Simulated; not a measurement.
# Ba2Cu2F8, PBE: a self-consistent calculation at fixed positions

Program: an electronic-structure code (development build), plane waves with its own PAW datasets. The cell is a known structure type with other elements put in, at an estimated volume. It was generated, and needn't be a real material.

## Input

Lengths are in Å, energies in eV and positions fractional. Keys for the starting density, mixing and convergence are left out.

```yaml
crystal:
  lattice:
    - [4.26822614, 0.0, 0.0]
    - [2.13411358, -7.63780436, 0.0]
    - [0.0, 0.0, -6.07108905]
  atoms:
    - { symbol: Ba, position: [0.84416, 0.31168, 0.5459] }
    - { symbol: Ba, position: [0.15584, 0.68832, 0.0459] }
    - { symbol: Cu, position: [0.4159, 0.1682, 0.0], spin: 1.0 }
    - { symbol: Cu, position: [0.5841, 0.8318, 0.5], spin: 1.0 }
    - { symbol: F, position: [0.3366, 0.3268, 0.279] }
    - { symbol: F, position: [0.6634, 0.6732, 0.779] }
    - { symbol: F, position: [0.3009, 0.3982, 0.804] }
    - { symbol: F, position: [0.6991, 0.6018, 0.304] }
    - { symbol: F, position: [0.4632, 0.0736, 0.6625] }
    - { symbol: F, position: [0.5368, 0.9264, 0.1625] }
    - { symbol: F, position: [0.9216, 0.1568, 0.981] }
    - { symbol: F, position: [0.0784, 0.8432, 0.481] }
kpoints:
  mp_grid: { grid: [5, 3, 3], shift: [0.5, 0.0, 0.5] }
magnetization:
  spin_polarized: true
scf:
  occupations: { method: fermi_dirac }
hamiltonian:
  pseudopotentials: { kind: paw }
  xc: pbe
basis:
  ecutwfc: 420
```

## Result

- Free energy: -31626.3103 eV per cell, -2635.5259 eV per atom (its zero depends on the PAW datasets)
- Energy extrapolated to zero smearing: -31626.2427 eV per cell
- Valence electrons: 114
- k-points at the start of the run: 16
- Spin: collinear
- Total spin moment of the cell: about 2.0 μB

Electrons near each atom are the smooth valence density's integral over a sphere (radii in Å: Ba 1.40, Cu 1.40, F 0.96). The spheres may overlap, only waves up to 11 Å⁻¹ are summed, and the values aren't ionic charges. The spin moments are the program's own, from other spheres that don't overlap.

| Atom | Electrons | Spin moment, μB |
|---|---|---|
| Ba 1 | 7.32 | 0.00 |
| Ba 2 | 7.32 | 0.00 |
| Cu 3 | 18.22 | 0.72 |
| Cu 4 | 18.22 | 0.72 |
| F 5 | 6.68 | 0.04 |
| F 6 | 6.68 | 0.04 |
| F 7 | 6.69 | 0.05 |
| F 8 | 6.69 | 0.05 |
| F 9 | 6.67 | 0.09 |
| F 10 | 6.67 | 0.09 |
| F 11 | 6.65 | 0.09 |
| F 12 | 6.65 | 0.09 |

Long-wave Fourier components of the smooth valence density, as its integral over the cell times exp(-iG·r), in electrons:

| h k l | d, Å | Re | Im |
|---|---|---|---|
| 0 1 0 | 7.638 | 13.9 | 0.00 |
| 0 1 1 | 4.753 | 5.44 | -26.2 |
| 0 1 -1 | 4.753 | -5.44 | -26.2 |
| 1 0 0 | 4.111 | -33.2 | 0.00 |
| 1 1 0 | 4.111 | -33.2 | 0.00 |
| 0 2 0 | 3.819 | -24.1 | 0.00 |
| 1 1 1 | 3.404 | -0.24 | 17.0 |
| 1 1 -1 | 3.404 | 0.24 | 17.0 |
| 1 0 1 | 3.404 | 0.24 | -17.0 |
| 1 0 -1 | 3.404 | -0.24 | -17.0 |
| 1 2 0 | 3.271 | 5.81 | 0.00 |
| 1 -1 0 | 3.271 | 5.81 | 0.00 |
| 0 2 1 | 3.233 | 6.43 | -34.4 |
| 0 2 -1 | 3.233 | -6.43 | -34.4 |

This state isn't known to be the ground state.
